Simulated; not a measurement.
# CoSe4SnCu2, PBE: a self-consistent calculation at fixed positions

Program: an electronic-structure code (development build), plane waves with its own PAW datasets. The cell is disordered. It was generated, and needn't be a real material.

## Input

Lengths are in Å, energies in eV and positions fractional. Keys for the starting density, mixing and convergence are left out.

```yaml
crystal:
  lattice:
    - [5.770062, -0.061913, -0.400352]
    - [0.642691, 4.777999, -0.459256]
    - [-0.569068, -0.159038, 6.832203]
  atoms:
    - { symbol: Co, position: [0.821787, 0.63204, 0.038202] }
    - { symbol: Se, position: [0.664437, 0.846702, 0.405864] }
    - { symbol: Se, position: [0.142899, 0.196762, 0.893227] }
    - { symbol: Se, position: [0.230398, 0.831079, 0.537328] }
    - { symbol: Se, position: [0.493028, 0.389957, 0.727629] }
    - { symbol: Sn, position: [0.900017, 0.340213, 0.521158] }
    - { symbol: Cu, position: [0.310936, 0.273554, 0.311233] }
    - { symbol: Cu, position: [0.320773, 0.714073, 0.069051] }
kpoints:
  mp_grid: { grid: [3, 4, 3], shift: [0.5, 0.5, 0.5] }
magnetization:
  spin_polarized: false
scf:
  occupations: { method: fermi_dirac }
  lower_state_search: "off"
hamiltonian:
  pseudopotentials: { kind: paw }
  xc: pbe
basis:
  ecutwfc: 420
```

## Result

- Free energy: -46272.3792 eV per cell, -5784.0474 eV per atom (its zero depends on the PAW datasets)
- Energy extrapolated to zero smearing: -46272.1993 eV per cell
- Valence electrons: 133
- k-points at the start of the run: 18
- Spin: not polarised

Electrons near each atom are the smooth valence density's integral over a sphere (radii in Å: Co 1.39, Se 1.40, Sn 1.40, Cu 1.40). The spheres may overlap, only waves up to 11 Å⁻¹ are summed, and the values aren't ionic charges.

| Atom | Electrons |
|---|---|
| Co 1 | 15.86 |
| Se 2 | 14.84 |
| Se 3 | 14.79 |
| Se 4 | 14.77 |
| Se 5 | 14.79 |
| Sn 6 | 12.09 |
| Cu 7 | 18.07 |
| Cu 8 | 18.05 |

Long-wave Fourier components of the smooth valence density, as its integral over the cell times exp(-iG·r), in electrons:

| h k l | d, Å | Re | Im |
|---|---|---|---|
| 0 0 1 | 6.737 | -4.15 | -7.40 |
| 1 0 0 | 5.682 | -8.69 | -24.7 |
| 0 1 0 | 4.773 | -13.8 | 3.05 |
| 1 0 -1 | 4.671 | 7.86 | -10.6 |
| 0 1 -1 | 4.116 | -28.1 | 15.6 |
| 1 0 1 | 4.076 | 3.62 | -1.13 |
| 1 1 0 | 3.873 | -9.26 | -15.1 |
| 0 1 1 | 3.705 | 0.02 | 6.83 |
| 1 1 -1 | 3.661 | -7.58 | -29.6 |
| 1 -1 0 | 3.470 | 15.3 | -2.55 |
| 0 0 2 | 3.368 | 25.4 | 4.14 |
| 1 1 1 | 3.119 | 4.67 | 15.8 |
| 1 0 -2 | 3.090 | 22.0 | 7.76 |
| 1 -1 -1 | 3.088 | -0.80 | -3.11 |

This state isn't known to be the ground state.
